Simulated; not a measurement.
# Cu2AlMn, PBE0: a self-consistent calculation at fixed positions

Program: an electronic-structure code (development build), plane waves with its own PAW datasets. The cell is a crystal's, with a point defect. It was generated, and needn't be a real material.

## Input

Lengths are in Å, energies in eV and positions fractional. Keys for the starting density, mixing and convergence are left out.

```yaml
crystal:
  lattice:
    - [0.023385, 2.93149, 2.923882]
    - [3.007691, -0.026028, 2.973295]
    - [2.958795, 2.932008, 0.022867]
  atoms:
    - { symbol: Cu, position: [0.911379, 0.997391, 0.007152] }
    - { symbol: Cu, position: [0.233686, 0.259542, 0.225168] }
    - { symbol: Al, position: [0.778837, 0.738649, 0.697686] }
    - { symbol: Mn, position: [0.555466, 0.440965, 0.486085] }
kpoints:
  mp_grid: { grid: [3, 3, 3], shift: [0, 0, 0] }
magnetization:
  spin_polarized: false
scf:
  occupations: { method: fermi_dirac }
hamiltonian:
  pseudopotentials: { kind: paw }
  xc: pbe0
basis:
  ecutwfc: 420
```

## Result

The hybrid ran on the mesh above. Its free energy and density were then corrected to a 5×5×5 mesh, by adding the change that a PBE run showed between the two meshes.

- Free energy: -17681.8831 eV per cell, -4420.4708 eV per atom (its zero depends on the PAW datasets)
- Valence electrons: 56
- k-points at the start of the run: 14
- Spin: not polarised

Electrons near each atom are the smooth valence density's integral over a sphere (radii in Å: Cu 1.40, Al 1.40, Mn 1.40). The spheres may overlap, only waves up to 11 Å⁻¹ are summed, and the values aren't ionic charges.

| Atom | Electrons |
|---|---|
| Cu 1 | 18.92 |
| Cu 2 | 18.91 |
| Al 3 | 2.40 |
| Mn 4 | 14.68 |

Long-wave Fourier components of the smooth valence density, as its integral over the cell times exp(-iG·r), in electrons:

| h k l | d, Å | Re | Im |
|---|---|---|---|
| 0 1 0 | 3.455 | 3.99 | -18.5 |
| 1 1 1 | 3.415 | -0.71 | 20.9 |
| 0 0 1 | 3.380 | 6.33 | -16.1 |
| 1 0 0 | 3.379 | 4.26 | -2.48 |
| 0 1 1 | 2.971 | 8.87 | 2.59 |
| 1 0 1 | 2.945 | 8.05 | 0.61 |
| 1 1 0 | 2.936 | 7.51 | 7.54 |
| 1 2 1 | 2.114 | 28.8 | 11.4 |
| 1 -1 0 | 2.100 | 27.6 | 2.85 |
| 0 1 -1 | 2.088 | 30.6 | 0.40 |
| 1 1 2 | 2.083 | 28.9 | 11.0 |
| 2 1 1 | 2.070 | 24.1 | 11.9 |
| 1 0 -1 | 2.063 | 28.2 | 2.71 |
| 0 2 1 | 1.806 | 5.49 | 5.58 |

This state isn't known to be the ground state.
